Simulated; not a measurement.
# La4Br8, a composed functional: a self-consistent calculation at fixed positions

Program: an electronic-structure code (development build), plane waves with its own PAW datasets. The cell is strained, with displaced atoms. It was generated, and needn't be a real material.

## Input

Lengths are in Å, energies in eV and positions fractional. Keys for the starting density, mixing and convergence are left out.

```yaml
crystal:
  lattice:
    - [5.97737, 3.394524, 0.00876]
    - [-2.073224, 3.534417, -0.064989]
    - [2.077123, 3.282181, 13.502117]
  atoms:
    - { symbol: La, position: [0.366076, 0.382853, 0.249244] }
    - { symbol: La, position: [0.885518, 0.855482, 0.253303] }
    - { symbol: La, position: [0.122494, 0.114171, 0.750026] }
    - { symbol: La, position: [0.620621, 0.626188, 0.750345] }
    - { symbol: Br, position: [0.46946, 0.803481, 0.393074] }
    - { symbol: Br, position: [0.966222, 0.304683, 0.386621] }
    - { symbol: Br, position: [0.385528, 0.047108, 0.887673] }
    - { symbol: Br, position: [0.894875, 0.541465, 0.886424] }
    - { symbol: Br, position: [0.107282, 0.454813, 0.104958] }
    - { symbol: Br, position: [0.619487, 0.949053, 0.109426] }
    - { symbol: Br, position: [0.035515, 0.66927, 0.606729] }
    - { symbol: Br, position: [0.534314, 0.203342, 0.608343] }
kpoints:
  mp_grid: { grid: [3, 5, 2], shift: [0.5, 0.0, 0.0] }
magnetization:
  spin_polarized: false
scf:
  occupations: { method: fermi_dirac, width: 0.121 }
  lower_state_search: "off"
hamiltonian:
  pseudopotentials: { kind: paw }
  xc: { exchange: r2scan, correlation: pbe }
basis:
  ecutwfc: 500
```

## Result

- Free energy: -47419.7618 eV per cell, -3951.6468 eV per atom (its zero depends on the PAW datasets)
- Energy extrapolated to zero smearing: -47419.4951 eV per cell
- Valence electrons: 100
- k-points at the start of the run: 16
- Spin: not polarised

Electrons near each atom are the smooth valence density's integral over a sphere (radii in Å: La 1.40, Br 1.40). The spheres may overlap, only waves up to 11 Å⁻¹ are summed, and the values aren't ionic charges.

| Atom | Electrons |
|---|---|
| La 1 | 8.19 |
| La 2 | 8.22 |
| La 3 | 8.21 |
| La 4 | 8.21 |
| Br 5 | 6.16 |
| Br 6 | 6.22 |
| Br 7 | 6.19 |
| Br 8 | 6.19 |
| Br 9 | 6.17 |
| Br 10 | 6.16 |
| Br 11 | 6.17 |
| Br 12 | 6.18 |

Long-wave Fourier components of the smooth valence density, as its integral over the cell times exp(-iG·r), in electrons:

| h k l | d, Å | Re | Im |
|---|---|---|---|
| 0 0 1 | 13.525 | -0.27 | 0.21 |
| 0 0 2 | 6.763 | -25.3 | 0.50 |
| 1 0 1 | 6.665 | 0.29 | -1.09 |
| 1 0 0 | 6.658 | 1.13 | -0.72 |
| 1 0 2 | 5.472 | -0.55 | 0.82 |
| 1 0 -1 | 5.460 | 0.54 | 0.69 |
| 0 0 3 | 4.508 | -0.11 | -0.29 |
| 1 0 3 | 4.256 | 1.70 | 0.91 |
| 1 0 -2 | 4.247 | -0.73 | 0.16 |
| 0 1 0 | 4.069 | -1.35 | 0.77 |
| 0 1 1 | 4.030 | 1.26 | 0.41 |
| 0 1 -1 | 3.775 | -0.34 | -0.37 |
| 0 1 2 | 3.685 | -0.15 | 0.07 |
| 1 -1 0 | 3.540 | 3.74 | 0.03 |

This state isn't known to be the ground state.
